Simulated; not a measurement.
# Ti4O12Ba4, PBE +U: a self-consistent calculation at fixed positions

Program: an electronic-structure code (development build), plane waves with its own PAW datasets. The cell is a crystal's, with a point defect. It was generated, and needn't be a real material.

## Input

Lengths are in Å, energies in eV and positions fractional. Keys for the starting density, mixing and convergence are left out.

```yaml
crystal:
  lattice:
    - [4.04204583, 4.04204583, 0.0]
    - [-4.04204583, 4.04204583, 0.0]
    - [0.0, 0.0, 8.08409165]
  atoms:
    - { symbol: Ti, position: [0.0, 0.0, 0.0] }
    - { symbol: Ti, position: [0.0, 0.0, 0.5] }
    - { symbol: Ti, position: [0.5, 0.5, 0.0] }
    - { symbol: Ti, position: [0.5, 0.5, 0.5] }
    - { symbol: O, position: [0.259588203, 0.740411797, 0.0] }
    - { symbol: O, position: [0.25, 0.75, 0.5] }
    - { symbol: O, position: [0.740411797, 0.259588203, 0.0] }
    - { symbol: O, position: [0.75, 0.25, 0.5] }
    - { symbol: O, position: [0.259588203, 0.259588203, 0.0] }
    - { symbol: O, position: [0.25, 0.25, 0.5] }
    - { symbol: O, position: [0.740411797, 0.740411797, 0.0] }
    - { symbol: O, position: [0.75, 0.75, 0.5] }
    - { symbol: O, position: [0.0, 0.0, 0.259588203] }
    - { symbol: O, position: [0.0, 0.0, 0.740411797] }
    - { symbol: O, position: [0.5, 0.5, 0.25] }
    - { symbol: O, position: [0.5, 0.5, 0.75] }
    - { symbol: Ba, position: [0.5, 0.0, 0.25] }
    - { symbol: Ba, position: [0.5, 0.0, 0.75] }
    - { symbol: Ba, position: [0.0, 0.5, 0.25] }
    - { symbol: Ba, position: [0.0, 0.5, 0.75] }
kpoints:
  mp_grid: { grid: [3, 3, 3], shift: [0.5, 0.5, 0.0] }
magnetization:
  spin_polarized: true
  initial_magnetization: 1.0
scf:
  occupations: { method: fermi_dirac, width: 0.0311 }
hamiltonian:
  pseudopotentials: { kind: paw }
  xc: pbe
  hubbard:
    projectors: all-electron-ortho-atomic
    sites: [{ species: Ti, l: d, u_eff: 4.46 }]
basis:
  ecutwfc: 420
total_charge: -1
```

## Result

- Free energy: -40610.8059 eV per cell, -2030.5403 eV per atom (its zero depends on the PAW datasets)
- Energy extrapolated to zero smearing: -40610.8059 eV per cell
- Valence electrons: 161
- k-points at the start of the run: 14 (the crystal's symmetry wasn't imposed)
- Spin: collinear
- Total spin moment of the cell: about 1.0 μB

Electrons near each atom are the smooth valence density's integral over a sphere (radii in Å: Ti 1.40, O 0.95, Ba 1.40). The spheres may overlap, only waves up to 11 Å⁻¹ are summed, and the values aren't ionic charges. The spin moments are the program's own, from other spheres that don't overlap.

| Atom | Electrons | Spin moment, μB |
|---|---|---|
| Ti 1 | 11.16 | 0.71 |
| Ti 2 | 11.68 | 0.03 |
| Ti 3 | 11.88 | 0.02 |
| Ti 4 | 11.46 | 0.01 |
| O 5 | 5.74 | -0.01 |
| O 6 | 5.73 | 0.00 |
| O 7 | 5.74 | -0.01 |
| O 8 | 5.73 | 0.00 |
| O 9 | 5.74 | -0.01 |
| O 10 | 5.73 | 0.00 |
| O 11 | 5.74 | -0.01 |
| O 12 | 5.73 | 0.00 |
| O 13 | 5.73 | -0.01 |
| O 14 | 5.73 | -0.01 |
| O 15 | 5.73 | 0.00 |
| O 16 | 5.73 | 0.00 |
| Ba 17 | 7.45 | 0.00 |
| Ba 18 | 7.45 | 0.00 |
| Ba 19 | 7.46 | 0.00 |
| Ba 20 | 7.46 | 0.00 |

Long-wave Fourier components of the smooth valence density, as its integral over the cell times exp(-iG·r), in electrons:

| h k l | d, Å | Re | Im |
|---|---|---|---|
| 0 0 1 | 8.084 | -0.60 | 0.00 |
| 0 1 0 | 5.716 | -1.28 | 0.00 |
| 1 0 0 | 5.716 | -1.32 | 0.00 |
| 0 1 1 | 4.667 | -1.91 | 0.00 |
| 0 1 -1 | 4.667 | -1.91 | 0.00 |
| 1 0 1 | 4.667 | -1.94 | 0.00 |
| 1 0 -1 | 4.667 | -1.94 | 0.00 |
| 1 1 0 | 4.042 | 34.2 | 0.00 |
| 1 -1 0 | 4.042 | 34.2 | 0.00 |
| 0 0 2 | 4.042 | 34.1 | 0.00 |
| 1 1 1 | 3.615 | -0.43 | 0.00 |
| 1 1 -1 | 3.615 | -0.43 | 0.00 |
| 1 -1 1 | 3.615 | -0.43 | 0.00 |
| 1 -1 -1 | 3.615 | -0.43 | 0.00 |

This state isn't known to be the ground state.
